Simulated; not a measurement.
# Na2C4Ag2N4, PBE with spin-orbit coupling: a self-consistent calculation at fixed positions

Program: an electronic-structure code (development build), plane waves with its own PAW datasets. The cell matches entry 2020359 of the Crystallography Open Database, at 0.971 times its volume per atom.

## Input

Lengths are in Å, energies in eV and positions fractional. Keys for the starting density, mixing and convergence are left out.

```yaml
crystal:
  lattice:
    - [0.0, 3.673115, 0.0]
    - [3.253331, -1.836558, 0.0]
    - [0.614321, 0.0, -17.162557]
  atoms:
    - { symbol: Na, position: [0.9611, 0.0, 0.25] }
    - { symbol: Na, position: [0.0389, 0.0, 0.75] }
    - { symbol: C, position: [0.8008, 0.3862, 0.8911] }
    - { symbol: C, position: [0.4146, 0.6138, 0.6089] }
    - { symbol: C, position: [0.1992, 0.6138, 0.1089] }
    - { symbol: C, position: [0.5854, 0.3862, 0.3911] }
    - { symbol: Ag, position: [0.5, 0.5, 0.5] }
    - { symbol: Ag, position: [0.0, 0.5, 0.0] }
    - { symbol: "N", position: [0.693, 0.3216, 0.8282] }
    - { symbol: "N", position: [0.3714, 0.6784, 0.6718] }
    - { symbol: "N", position: [0.307, 0.6784, 0.1718] }
    - { symbol: "N", position: [0.6286, 0.3216, 0.3282] }
kpoints:
  mp_grid: { grid: [6, 6, 1], shift: [0.0, 0.5, 0.0] }
magnetization:
  noncollinear: true
  spin_orbit: true
scf:
  occupations: { method: fermi_dirac, width: 0.0115 }
hamiltonian:
  pseudopotentials: { kind: paw_fr }
  xc: pbe
basis:
  ecutwfc: 420
```

## Result

- Free energy: -20697.7097 eV per cell, -1724.8091 eV per atom (its zero depends on the PAW datasets)
- Energy extrapolated to zero smearing: -20697.7097 eV per cell
- Valence electrons: 92
- k-points at the start of the run: 12
- Spin: spinor wavefunctions, with every site's spin moment under 0.01 μB

Electrons near each atom are the smooth valence density's integral over a sphere (radii in Å: Na 1.40, C 1.06, Ag 1.40, N 1.02). The spheres may overlap, only waves up to 11 Å⁻¹ are summed, and the values aren't ionic charges.

| Atom | Electrons |
|---|---|
| Na 1 | 8.27 |
| Na 2 | 8.27 |
| C 3 | 4.73 |
| C 4 | 4.73 |
| C 5 | 4.73 |
| C 6 | 4.73 |
| Ag 7 | 18.32 |
| Ag 8 | 18.32 |
| N 9 | 5.39 |
| N 10 | 5.39 |
| N 11 | 5.39 |
| N 12 | 5.39 |

Long-wave Fourier components of the smooth valence density, as its integral over the cell times exp(-iG·r), in electrons:

| h k l | d, Å | Re | Im |
|---|---|---|---|
| 0 0 2 | 8.581 | 11.2 | 0.00 |
| 0 0 4 | 4.291 | 28.3 | 0.00 |
| 0 1 0 | 3.251 | -26.6 | 0.00 |
| 1 0 0 | 3.198 | 3.09 | 0.00 |
| 1 -1 0 | 3.198 | 3.09 | 0.00 |
| 1 0 1 | 3.154 | 32.3 | 0.00 |
| 1 -1 -1 | 3.154 | -32.3 | 0.00 |
| 1 0 -1 | 3.134 | 30.8 | 0.00 |
| 1 -1 1 | 3.134 | -30.8 | 0.00 |
| 0 1 2 | 3.077 | -20.9 | 0.00 |
| 1 0 2 | 3.014 | -25.3 | 0.00 |
| 1 -1 -2 | 3.014 | -25.3 | 0.00 |
| 0 1 -2 | 3.005 | -52.7 | 0.00 |
| 1 0 -2 | 2.980 | 6.36 | 0.00 |

This state isn't known to be the ground state.
